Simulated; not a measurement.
# Si4Gd4Co2, PBE +U: a self-consistent calculation at fixed positions

Program: an electronic-structure code (development build), plane waves with its own PAW datasets. The cell is strained, with displaced atoms. It was generated, and needn't be a real material.

## Input

Lengths are in Å, energies in eV and positions fractional. Keys for the starting density, mixing and convergence are left out.

```yaml
crystal:
  lattice:
    - [0.039952, 4.200386, 0.016095]
    - [5.471335, -2.049504, -0.063496]
    - [-0.282425, 2.062497, -9.000807]
  atoms:
    - { symbol: Si, position: [0.34296, 0.298796, 0.556611] }
    - { symbol: Si, position: [0.622375, 0.712229, 0.42352] }
    - { symbol: Gd, position: [0.178311, 0.261668, 0.932226] }
    - { symbol: Gd, position: [0.852522, 0.718709, 0.130337] }
    - { symbol: Gd, position: [0.011962, 0.695457, 0.694922] }
    - { symbol: Gd, position: [0.935269, 0.321617, 0.351992] }
    - { symbol: Co, position: [0.302946, 0.967344, 0.365616] }
    - { symbol: Co, position: [0.742158, 0.087401, 0.61308] }
    - { symbol: Si, position: [0.547238, 0.841162, 0.855899] }
    - { symbol: Si, position: [0.487506, 0.137212, 0.102303] }
kpoints:
  mp_grid: { grid: [5, 4, 2], shift: [0.0, 0.5, 0.0] }
magnetization:
  spin_polarized: true
scf:
  occupations: { method: fermi_dirac, width: 0.0881 }
hamiltonian:
  pseudopotentials: { kind: paw }
  xc: pbe
  hubbard:
    projectors: all-electron-ortho-atomic
    sites:
      - { species: Co, l: d, u_eff: 1.75 }
      - { species: Gd, l: f, u_eff: 7.05 }
basis:
  ecutwfc: 420
```

## Result

- Free energy: -50125.4275 eV per cell, -5012.5427 eV per atom (its zero depends on the PAW datasets)
- Energy extrapolated to zero smearing: -50125.3497 eV per cell
- Valence electrons: 122
- k-points at the start of the run: 20
- Spin: collinear
- Total spin moment of the cell: about 0.5 μB

Electrons near each atom are the smooth valence density's integral over a sphere (radii in Å: Si 1.40, Gd 1.40, Co 1.39). The spheres may overlap, only waves up to 11 Å⁻¹ are summed, and the values aren't ionic charges. The spin moments are the program's own, from other spheres that don't overlap.

| Atom | Electrons | Spin moment, μB |
|---|---|---|
| Si 1 | 3.49 | 0.02 |
| Si 2 | 3.41 | 0.00 |
| Gd 3 | 15.79 | -7.00 |
| Gd 4 | 15.76 | 7.14 |
| Gd 5 | 15.80 | -6.99 |
| Gd 6 | 15.86 | 7.06 |
| Co 7 | 16.57 | -1.45 |
| Co 8 | 16.58 | 1.39 |
| Si 9 | 3.39 | 0.02 |
| Si 10 | 3.45 | -0.03 |

Long-wave Fourier components of the smooth valence density, as its integral over the cell times exp(-iG·r), in electrons:

| h k l | d, Å | Re | Im |
|---|---|---|---|
| 0 0 1 | 9.011 | -13.8 | -4.28 |
| 0 1 0 | 5.489 | 14.7 | -4.30 |
| 0 1 -1 | 4.737 | -13.3 | 3.96 |
| 0 1 1 | 4.640 | -13.7 | 3.00 |
| 0 0 2 | 4.506 | -2.70 | 1.55 |
| 1 0 0 | 3.868 | 25.5 | 3.72 |
| 1 0 1 | 3.843 | 0.43 | -5.12 |
| 1 -1 1 | 3.811 | 18.9 | -1.49 |
| 1 -1 0 | 3.810 | -8.64 | -5.95 |
| 0 1 -2 | 3.523 | -19.2 | -17.4 |
| 0 1 2 | 3.443 | 26.3 | -15.4 |
| 1 0 -1 | 3.323 | 4.44 | -9.00 |
| 1 0 2 | 3.275 | 25.5 | -9.08 |
| 1 -1 2 | 3.272 | 5.70 | 8.17 |

A later search on this cell and these settings reached a lower state, so the state above isn't the ground state.
